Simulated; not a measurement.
# MoO6CoSr2, a composed functional: a self-consistent calculation at fixed positions

Program: an electronic-structure code (development build), plane waves with its own PAW datasets. The cell is strained, with displaced atoms. It was generated, and needn't be a real material.

## Input

Lengths are in Å, energies in eV and positions fractional. Keys for the starting density, mixing and convergence are left out.

```yaml
crystal:
  lattice:
    - [-0.00671, 3.966401, 3.80721]
    - [3.944296, -0.085067, 3.885567]
    - [3.885511, 3.985973, -0.026281]
  atoms:
    - { symbol: Mo, position: [0.006533, 0.00928, 0.957063] }
    - { symbol: O, position: [0.750056, 0.277141, 0.23849] }
    - { symbol: O, position: [0.302011, 0.714953, 0.251039] }
    - { symbol: O, position: [0.240045, 0.731644, 0.73268] }
    - { symbol: O, position: [0.676922, 0.247282, 0.765288] }
    - { symbol: O, position: [0.270425, 0.229959, 0.740667] }
    - { symbol: O, position: [0.724719, 0.737426, 0.258417] }
    - { symbol: Co, position: [0.462224, 0.502545, 0.528222] }
    - { symbol: Sr, position: [0.249125, 0.223549, 0.248122] }
    - { symbol: Sr, position: [0.75561, 0.751901, 0.753179] }
kpoints:
  mp_grid: { grid: [4, 4, 4], shift: [0.0, 0.0, 0.0] }
magnetization:
  spin_polarized: false
scf:
  occupations: { method: fermi_dirac }
  lower_state_search: "off"
hamiltonian:
  pseudopotentials: { kind: paw }
  xc: { exchange: { slater: 0.15, pbe: 0.85 }, correlation: vwn5 }
basis:
  ecutwfc: 420
```

## Result

- Free energy: -20691.9060 eV per cell, -2069.1906 eV per atom (its zero depends on the PAW datasets)
- Energy extrapolated to zero smearing: -20691.8157 eV per cell
- Valence electrons: 87
- k-points at the start of the run: 36
- Spin: not polarised

Electrons near each atom are the smooth valence density's integral over a sphere (radii in Å: Mo 1.40, O 0.95, Co 1.39, Sr 1.40). The spheres may overlap, only waves up to 11 Å⁻¹ are summed, and the values aren't ionic charges.

| Atom | Electrons |
|---|---|
| Mo 1 | 12.89 |
| O 2 | 5.65 |
| O 3 | 5.70 |
| O 4 | 5.83 |
| O 5 | 5.73 |
| O 6 | 5.80 |
| O 7 | 5.67 |
| Co 8 | 18.72 |
| Sr 9 | 8.07 |
| Sr 10 | 8.08 |

Long-wave Fourier components of the smooth valence density, as the integral over the cell of the density times exp(-iG·r), in electrons:

| h k l | d, Å | Re | Im |
|---|---|---|---|
| 0 1 0 | 4.624 | -5.35 | -0.30 |
| 0 0 1 | 4.533 | -4.43 | 5.05 |
| 1 0 0 | 4.502 | -8.85 | -3.99 |
| 1 1 1 | 4.494 | -11.4 | 0.35 |
| 1 0 1 | 4.017 | 21.7 | 4.57 |
| 0 1 1 | 3.918 | 21.0 | -0.45 |
| 1 1 0 | 3.858 | 20.5 | 2.01 |
| 1 -1 0 | 2.828 | 19.6 | 1.52 |
| 0 1 -1 | 2.820 | 18.5 | -3.03 |
| 1 1 2 | 2.782 | 18.3 | 0.64 |
| 1 2 1 | 2.767 | 18.8 | 1.90 |
| 2 1 1 | 2.747 | 19.7 | 3.07 |
| 1 0 -1 | 2.731 | 16.4 | 3.91 |
| 1 -1 1 | 2.440 | -2.23 | 0.39 |

This state isn't known to be the ground state. Spin polarisation was switched off, and a magnetic state may lie much lower.
